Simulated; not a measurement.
# Se2Na2Cu2, a composed functional: a self-consistent calculation at fixed positions

Program: an electronic-structure code (development build), plane waves with its own PAW datasets. The cell is strained, with displaced atoms. It was generated, and needn't be a real material.

## Input

Lengths are in Å, energies in eV and positions fractional. Keys for the starting density, mixing and convergence are left out.

```yaml
crystal:
  lattice:
    - [4.066068, -0.00114, -0.009143]
    - [-0.00114, 3.969294, 0.005468]
    - [-0.015209, 0.009095, 6.690286]
  atoms:
    - { symbol: Se, position: [0.287681, 0.222289, 0.714005] }
    - { symbol: Se, position: [0.725094, 0.781183, 0.280905] }
    - { symbol: Na, position: [0.270213, 0.235272, 0.133001] }
    - { symbol: Na, position: [0.759957, 0.760435, 0.847878] }
    - { symbol: Cu, position: [0.747999, 0.251105, 0.504645] }
    - { symbol: Cu, position: [0.242665, 0.769244, 0.489636] }
kpoints:
  mp_grid: { grid: [3, 3, 2], shift: [0, 0, 0] }
magnetization:
  spin_polarized: false
scf:
  occupations: { method: cold, width: 0.1304 }
hamiltonian:
  pseudopotentials: { kind: paw }
  xc:
    exchange: pbe
    correlation: pbe
    exx: [{ coeff: 0.23, omega: 1.12 }, { coeff: 0.032 }]
basis:
  ecutwfc: 420
```

## Result

The hybrid ran on the mesh above. Its free energy and density were then corrected to a 5×5×3 mesh, by adding the change that a PBE run showed between the two meshes.

- Free energy: -27164.6896 eV per cell, -4527.4483 eV per atom (its zero depends on the PAW datasets)
- Valence electrons: 88
- k-points at the start of the run: 10
- Spin: not polarised

Electrons near each atom are the smooth valence density's integral over a sphere (radii in Å: Se 1.40, Na 1.40, Cu 1.40). The spheres may overlap, only waves up to 11 Å⁻¹ are summed, and the values aren't ionic charges.

| Atom | Electrons |
|---|---|
| Se 1 | 15.25 |
| Se 2 | 15.22 |
| Na 3 | 8.34 |
| Na 4 | 8.34 |
| Cu 5 | 18.65 |
| Cu 6 | 18.64 |

Long-wave Fourier components of the smooth valence density, as the integral over the cell of the density times exp(-iG·r), in electrons:

| h k l | d, Å | Re | Im |
|---|---|---|---|
| 0 0 1 | 6.690 | -31.6 | -0.12 |
| 1 0 0 | 4.066 | -4.97 | 0.26 |
| 0 1 0 | 3.969 | 7.71 | -0.15 |
| 1 0 -1 | 3.482 | -10.4 | -0.41 |
| 1 0 1 | 3.468 | 10.6 | -0.28 |
| 0 1 1 | 3.418 | 11.3 | -0.63 |
| 0 1 -1 | 3.410 | -15.2 | 0.36 |
| 0 0 2 | 3.345 | 5.95 | 0.04 |
| 1 -1 0 | 2.841 | 4.03 | -4.64 |
| 1 1 0 | 2.840 | -5.48 | 1.15 |
| 1 -1 -1 | 2.620 | 25.1 | 1.07 |
| 1 1 -1 | 2.615 | -30.2 | 2.18 |
| 1 1 1 | 2.613 | -31.8 | 0.49 |
| 1 -1 1 | 2.610 | 37.0 | 2.65 |

This state isn't known to be the ground state.
